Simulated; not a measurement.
# Au4Ni4Tb4, a composed functional: a self-consistent calculation at fixed positions

Program: an electronic-structure code (development build), plane waves with its own PAW datasets. The cell is a known structure type with other elements put in, at an estimated volume. It was generated, and needn't be a real material.

## Input

Lengths are in Å, energies in eV and positions fractional. Keys for the starting density, mixing and convergence are left out.

```yaml
crystal:
  lattice:
    - [6.827482, 0.0, 0.0]
    - [0.0, 4.238957, 0.0]
    - [0.0, 0.0, 7.387947]
  atoms:
    - { symbol: Au, position: [0.8368, 0.25, 0.5688] }
    - { symbol: Au, position: [0.6632, 0.75, 0.0688] }
    - { symbol: Au, position: [0.3368, 0.25, 0.9312] }
    - { symbol: Au, position: [0.1632, 0.75, 0.4312] }
    - { symbol: Ni, position: [0.219, 0.25, 0.6166] }
    - { symbol: Ni, position: [0.281, 0.75, 0.1166] }
    - { symbol: Ni, position: [0.719, 0.25, 0.8834] }
    - { symbol: Ni, position: [0.781, 0.75, 0.3834] }
    - { symbol: Tb, position: [0.0, 0.25, 0.1913] }
    - { symbol: Tb, position: [0.5, 0.75, 0.6913] }
    - { symbol: Tb, position: [0.5, 0.25, 0.3087] }
    - { symbol: Tb, position: [0.0, 0.75, 0.8087] }
kpoints:
  mp_grid: { grid: [3, 4, 3], shift: [0.5, 0.0, 0.0] }
magnetization:
  spin_polarized: false
scf:
  occupations: { method: fermi_dirac }
  lower_state_search: "off"
hamiltonian:
  pseudopotentials: { kind: paw }
  xc: { exchange: { pbe: 0.56, rpbe: 0.44 }, correlation: pbe }
basis:
  ecutwfc: 420
```

## Result

- Free energy: -115769.5106 eV per cell, -9647.4592 eV per atom (its zero depends on the PAW datasets)
- Energy extrapolated to zero smearing: -115767.8158 eV per cell
- Valence electrons: 224
- k-points at the start of the run: 12
- Spin: not polarised

Electrons near each atom are the smooth valence density's integral over a sphere (radii in Å: Au 1.40, Ni 1.38, Tb 1.40). The spheres may overlap, only waves up to 11 Å⁻¹ are summed, and the values aren't ionic charges.

| Atom | Electrons |
|---|---|
| Au 1 | 18.12 |
| Au 2 | 18.12 |
| Au 3 | 18.12 |
| Au 4 | 18.12 |
| Ni 5 | 17.80 |
| Ni 6 | 17.80 |
| Ni 7 | 17.80 |
| Ni 8 | 17.80 |
| Tb 9 | 16.93 |
| Tb 10 | 16.93 |
| Tb 11 | 16.93 |
| Tb 12 | 16.93 |

Long-wave Fourier components of the smooth valence density, as its integral over the cell times exp(-iG·r), in electrons:

| h k l | d, Å | Re | Im |
|---|---|---|---|
| 1 0 1 | 5.014 | -16.8 | 0.00 |
| 1 0 -1 | 5.014 | -16.8 | 0.00 |
| 0 0 2 | 3.694 | 2.00 | 0.00 |
| 0 1 1 | 3.677 | 12.8 | 0.00 |
| 0 1 -1 | 3.677 | -12.8 | 0.00 |
| 2 0 0 | 3.414 | -26.5 | 0.00 |
| 1 0 2 | 3.249 | -22.7 | 0.00 |
| 1 0 -2 | 3.249 | 22.7 | 0.00 |
| 1 1 1 | 3.237 | 2.46 | 0.00 |
| 1 1 -1 | 3.237 | 2.46 | 0.00 |
| 1 -1 1 | 3.237 | -2.46 | 0.00 |
| 1 -1 -1 | 3.237 | -2.46 | 0.00 |
| 2 0 1 | 3.099 | -3.87 | 0.00 |
| 2 0 -1 | 3.099 | 3.87 | 0.00 |

This state isn't known to be the ground state.
